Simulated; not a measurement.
# SeCuGa3, PBE: a self-consistent calculation at fixed positions

Program: an electronic-structure code (development build), plane waves with its own PAW datasets. The cell is a known structure type with other elements put in, then strained and with its atoms displaced. It was generated, and needn't be a real material.

## Input

Lengths are in Å, energies in eV and positions fractional. Keys for the starting density, mixing and convergence are left out.

```yaml
crystal:
  lattice:
    - [-0.034104, 4.139032, 0.014172]
    - [4.127501, -0.034104, 0.010657]
    - [2.033125, 2.034413, -5.190263]
  atoms:
    - { symbol: Se, position: [0.148245, 0.128891, 0.70177] }
    - { symbol: Cu, position: [0.551657, 0.520372, 0.962333] }
    - { symbol: Ga, position: [0.921583, 0.426885, 0.188789] }
    - { symbol: Ga, position: [0.493089, 0.898483, 0.204412] }
    - { symbol: Ga, position: [0.7603, 0.816364, 0.489704] }
kpoints:
  mp_grid: { grid: [5, 5, 4], shift: [0.5, 0.5, 0.5] }
magnetization:
  spin_polarized: false
scf:
  occupations: { method: fermi_dirac }
  lower_state_search: "off"
hamiltonian:
  pseudopotentials: { kind: paw }
  xc: pbe
basis:
  ecutwfc: 420
```

## Result

- Free energy: -23442.1140 eV per cell, -4688.4228 eV per atom (its zero depends on the PAW datasets)
- Energy extrapolated to zero smearing: -23442.0827 eV per cell
- Valence electrons: 74
- k-points at the start of the run: 50
- Spin: not polarised

Electrons near each atom are the smooth valence density's integral over a sphere (radii in Å: Se 1.40, Cu 1.40, Ga 1.40). The spheres may overlap, only waves up to 11 Å⁻¹ are summed, and the values aren't ionic charges.

| Atom | Electrons |
|---|---|
| Se 1 | 14.76 |
| Cu 2 | 18.71 |
| Ga 3 | 12.15 |
| Ga 4 | 12.19 |
| Ga 5 | 12.17 |

Long-wave Fourier components of the smooth valence density, as its integral over the cell times exp(-iG·r), in electrons:

| h k l | d, Å | Re | Im |
|---|---|---|---|
| 0 0 1 | 5.202 | 8.76 | -4.70 |
| 1 0 0 | 3.855 | -8.28 | 9.64 |
| 0 1 0 | 3.843 | -4.10 | 3.86 |
| 1 0 1 | 3.836 | -4.05 | 4.42 |
| 0 1 1 | 3.829 | -12.8 | 0.22 |
| 1 -1 0 | 2.947 | 16.8 | 3.71 |
| 1 1 1 | 2.898 | 16.7 | 1.84 |
| 1 0 -1 | 2.667 | -25.2 | -4.26 |
| 0 1 -1 | 2.662 | -28.0 | -7.51 |
| 1 0 2 | 2.649 | -19.2 | 6.39 |
| 0 1 2 | 2.648 | -20.4 | 5.59 |
| 0 0 2 | 2.601 | -0.84 | -8.71 |
| 1 -1 -1 | 2.565 | -8.95 | -29.8 |
| 1 -1 1 | 2.563 | 3.32 | 22.0 |

This state isn't known to be the ground state.
